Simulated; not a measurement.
# MnV2O6, PBE +U: a self-consistent calculation at fixed positions

Program: an electronic-structure code (development build), plane waves with its own PAW datasets. The cell matches entry 2002874 of the Crystallography Open Database, at 1.026 times its volume per atom.

## Input

Lengths are in Å, energies in eV and positions fractional. Keys for the starting density, mixing and convergence are left out.

```yaml
crystal:
  lattice:
    - [0.0, 3.564757, 0.0]
    - [4.683596, -1.782378, 0.0]
    - [2.625264, 0.0, -6.294392]
  atoms:
    - { symbol: Mn, position: [0.0, 0.0, 0.0], spin: 4.5 }
    - { symbol: V, position: [0.8094, 0.6188, 0.6476], spin: 2.0 }
    - { symbol: V, position: [0.1906, 0.3812, 0.3524], spin: 2.0 }
    - { symbol: O, position: [0.657, 0.314, 0.8841] }
    - { symbol: O, position: [0.343, 0.686, 0.1159] }
    - { symbol: O, position: [0.9656, 0.9312, 0.7116] }
    - { symbol: O, position: [0.0344, 0.0688, 0.2884] }
    - { symbol: O, position: [0.6939, 0.3878, 0.436] }
    - { symbol: O, position: [0.3061, 0.6122, 0.564] }
kpoints:
  mp_grid: { grid: [6, 4, 3], shift: [0.5, 0.0, 0.5] }
magnetization:
  spin_polarized: true
  magnetic_field: -89.06
scf:
  occupations: { method: fermi_dirac }
hamiltonian:
  pseudopotentials: { kind: paw }
  xc: pbe
  hubbard:
    projectors: all-electron-ortho-atomic
    sites:
      - { species: Mn, l: d, u: 6.17, j: 0.81 }
      - { species: V, l: d, u: 2.6, j: 0.46 }
basis:
  ecutwfc: 420
```

## Result

- Free energy: -13127.2734 eV per cell, -1458.5859 eV per atom (its zero depends on the PAW datasets)
- Energy extrapolated to zero smearing: -13127.2733 eV per cell
- Valence electrons: 77
- k-points at the start of the run: 36
- Spin: collinear
- Total spin moment of the cell: about -5.0 μB

Electrons near each atom are the smooth valence density's integral over a sphere (radii in Å: Mn 1.40, V 1.40, O 0.95). The spheres may overlap, only waves up to 11 Å⁻¹ are summed, and the values aren't ionic charges. The spin moments are the program's own, from other spheres that don't overlap.

| Atom | Electrons | Spin moment, μB |
|---|---|---|
| Mn 1 | 13.94 | -4.19 |
| V 2 | 14.17 | -0.10 |
| V 3 | 14.17 | -0.10 |
| O 4 | 5.71 | 0.02 |
| O 5 | 5.71 | 0.02 |
| O 6 | 5.72 | 0.02 |
| O 7 | 5.72 | 0.02 |
| O 8 | 5.76 | 0.00 |
| O 9 | 5.76 | 0.00 |

Long-wave Fourier components of the smooth valence density, as its integral over the cell times exp(-iG·r), in electrons:

| h k l | d, Å | Re | Im |
|---|---|---|---|
| 0 0 1 | 6.294 | -4.85 | 0.00 |
| 0 1 1 | 4.452 | 11.6 | 0.00 |
| 0 1 0 | 4.323 | -5.08 | 0.00 |
| 1 0 0 | 3.296 | 17.7 | 0.00 |
| 1 -1 0 | 3.296 | 17.7 | 0.00 |
| 0 1 2 | 3.196 | 27.0 | 0.00 |
| 0 0 2 | 3.147 | 5.00 | 0.00 |
| 1 0 1 | 3.113 | -12.2 | 0.00 |
| 1 -1 -1 | 3.113 | -12.2 | 0.00 |
| 0 1 -1 | 3.056 | 28.7 | 0.00 |
| 1 0 -1 | 2.758 | 18.5 | 0.00 |
| 1 -1 1 | 2.758 | 18.5 | 0.00 |
| 1 0 2 | 2.464 | 0.29 | 0.00 |
| 1 -1 -2 | 2.464 | 0.29 | 0.00 |

This state isn't known to be the ground state.
